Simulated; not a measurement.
# Bi2O4ISm, PBE: a self-consistent calculation at fixed positions

Program: an electronic-structure code (development build), plane waves with its own PAW datasets. The cell matches entry 1526539 of the Crystallography Open Database, at 1.019 times its volume per atom.

## Input

Lengths are in Å, energies in eV and positions fractional. Keys for the starting density, mixing and convergence are left out.

```yaml
crystal:
  lattice:
    - [3.963217, 0.0, 0.0]
    - [0.0, 3.963217, 0.0]
    - [0.0, 0.0, 9.656713]
  atoms:
    - { symbol: Bi, position: [0.5, 0.5, 0.7386] }
    - { symbol: Bi, position: [0.5, 0.5, 0.2614] }
    - { symbol: O, position: [0.5, 0.0, 0.855] }
    - { symbol: O, position: [0.0, 0.5, 0.855] }
    - { symbol: O, position: [0.5, 0.0, 0.145] }
    - { symbol: O, position: [0.0, 0.5, 0.145] }
    - { symbol: I, position: [0.0, 0.0, 0.5] }
    - { symbol: Sm, position: [0.0, 0.0, 0.0] }
kpoints:
  mp_grid: { grid: [5, 5, 2], shift: [0.5, 0.5, 0.0] }
magnetization:
  spin_polarized: false
scf:
  occupations: { method: fermi_dirac }
  lower_state_search: "off"
hamiltonian:
  pseudopotentials: { kind: paw }
  xc: pbe
basis:
  ecutwfc: 420
```

## Result

- Free energy: -42820.4370 eV per cell, -5352.5546 eV per atom (its zero depends on the PAW datasets)
- Energy extrapolated to zero smearing: -42820.0823 eV per cell
- Valence electrons: 87
- k-points at the start of the run: 12
- Spin: not polarised

Electrons near each atom are the smooth valence density's integral over a sphere (radii in Å: Bi 1.40, O 0.95, I 1.40, Sm 1.40). The spheres may overlap, only waves up to 11 Å⁻¹ are summed, and the values aren't ionic charges.

| Atom | Electrons |
|---|---|
| Bi 1 | 12.67 |
| Bi 2 | 12.67 |
| O 3 | 5.65 |
| O 4 | 5.65 |
| O 5 | 5.65 |
| O 6 | 5.65 |
| I 7 | 15.12 |
| Sm 8 | 13.70 |

Long-wave Fourier components of the smooth valence density, as its integral over the cell times exp(-iG·r), in electrons:

| h k l | d, Å | Re | Im |
|---|---|---|---|
| 0 0 1 | 9.657 | 11.2 | 0.00 |
| 0 0 2 | 4.828 | -1.80 | 0.00 |
| 0 1 0 | 3.963 | 3.47 | 0.00 |
| 1 0 0 | 3.963 | 3.47 | 0.00 |
| 0 1 1 | 3.666 | -0.05 | 0.00 |
| 0 1 -1 | 3.666 | -0.05 | 0.00 |
| 1 0 1 | 3.666 | -0.05 | 0.00 |
| 1 0 -1 | 3.666 | -0.05 | 0.00 |
| 0 0 3 | 3.219 | -15.2 | 0.00 |
| 0 1 2 | 3.063 | 35.0 | 0.00 |
| 0 1 -2 | 3.063 | 35.0 | 0.00 |
| 1 0 2 | 3.063 | 35.0 | 0.00 |
| 1 0 -2 | 3.063 | 35.0 | 0.00 |
| 1 1 0 | 2.802 | 14.8 | 0.00 |

This state isn't known to be the ground state.
